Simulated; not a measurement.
# La4Ir4Cu4S4, PBE: a self-consistent calculation at fixed positions

Program: an electronic-structure code (development build), plane waves with its own PAW datasets. The cell is a known structure type with other elements put in, then strained and with its atoms displaced. It was generated, and needn't be a real material.

## Input

Lengths are in Å, energies in eV and positions fractional. Keys for the starting density, mixing and convergence are left out.

```yaml
crystal:
  lattice:
    - [6.01242, -0.008371, -0.027925]
    - [-0.010013, 7.217043, -0.022508]
    - [-0.639733, -0.020702, 6.881218]
  atoms:
    - { symbol: La, position: [0.377203, 0.014741, 0.231307] }
    - { symbol: La, position: [0.585853, 0.541327, 0.264734] }
    - { symbol: La, position: [0.654873, 0.966426, 0.78152] }
    - { symbol: La, position: [0.327867, 0.460709, 0.747994] }
    - { symbol: Ir, position: [0.128578, 0.411558, 0.282407] }
    - { symbol: Ir, position: [0.892104, 0.889543, 0.249936] }
    - { symbol: Ir, position: [0.887711, 0.60943, 0.725242] }
    - { symbol: Ir, position: [0.143183, 0.082546, 0.774011] }
    - { symbol: Cu, position: [0.033895, 0.683848, 0.057513] }
    - { symbol: Cu, position: [0.919696, 0.158793, 0.446806] }
    - { symbol: Cu, position: [0.959333, 0.328228, 0.956723] }
    - { symbol: Cu, position: [0.093252, 0.836957, 0.527788] }
    - { symbol: S, position: [0.600884, 0.313643, 0.996254] }
    - { symbol: S, position: [0.40819, 0.7695, 0.496223] }
    - { symbol: S, position: [0.429425, 0.733791, 0.004319] }
    - { symbol: S, position: [0.59379, 0.221773, 0.515683] }
kpoints:
  mp_grid: { grid: [3, 3, 3], shift: [0.5, 0.5, 0.0] }
magnetization:
  spin_polarized: false
scf:
  occupations: { method: gaussian, width: 0.089 }
  lower_state_search: "off"
hamiltonian:
  pseudopotentials: { kind: paw }
  xc: pbe
basis:
  ecutwfc: 420
```

## Result

- Free energy: -102851.8443 eV per cell, -6428.2403 eV per atom (its zero depends on the PAW datasets)
- Energy extrapolated to zero smearing: -102851.8057 eV per cell
- Valence electrons: 212
- k-points at the start of the run: 14
- Spin: not polarised

Electrons near each atom are the smooth valence density's integral over a sphere (radii in Å: La 1.40, Ir 1.40, Cu 1.40, S 1.32). The spheres may overlap, only waves up to 11 Å⁻¹ are summed, and the values aren't ionic charges.

| Atom | Electrons |
|---|---|
| La 1 | 8.46 |
| La 2 | 8.63 |
| La 3 | 8.40 |
| La 4 | 8.48 |
| Ir 5 | 15.87 |
| Ir 6 | 16.19 |
| Ir 7 | 15.92 |
| Ir 8 | 15.92 |
| Cu 9 | 19.00 |
| Cu 10 | 19.00 |
| Cu 11 | 18.88 |
| Cu 12 | 19.50 |
| S 13 | 5.70 |
| S 14 | 5.90 |
| S 15 | 5.76 |
| S 16 | 5.65 |

Long-wave Fourier components of the smooth valence density, as its integral over the cell times exp(-iG·r), in electrons:

| h k l | d, Å | Re | Im |
|---|---|---|---|
| 0 1 0 | 7.217 | 2.86 | 6.28 |
| 0 0 1 | 6.878 | -1.80 | -4.04 |
| 1 0 0 | 5.984 | 68.4 | -5.05 |
| 0 1 -1 | 4.995 | -30.8 | -2.04 |
| 0 1 1 | 4.963 | -22.0 | -0.47 |
| 1 0 -1 | 4.749 | -1.28 | 3.62 |
| 1 -1 0 | 4.614 | -3.81 | -2.15 |
| 1 1 0 | 4.599 | 6.47 | 3.08 |
| 1 0 1 | 4.312 | 1.76 | 0.67 |
| 1 1 -1 | 3.970 | -44.7 | 2.36 |
| 1 -1 -1 | 3.964 | -28.9 | -0.01 |
| 1 -1 1 | 3.712 | -2.30 | -2.02 |
| 1 1 1 | 3.691 | -13.6 | -7.92 |
| 0 2 0 | 3.608 | -10.5 | 4.00 |

This state isn't known to be the ground state.
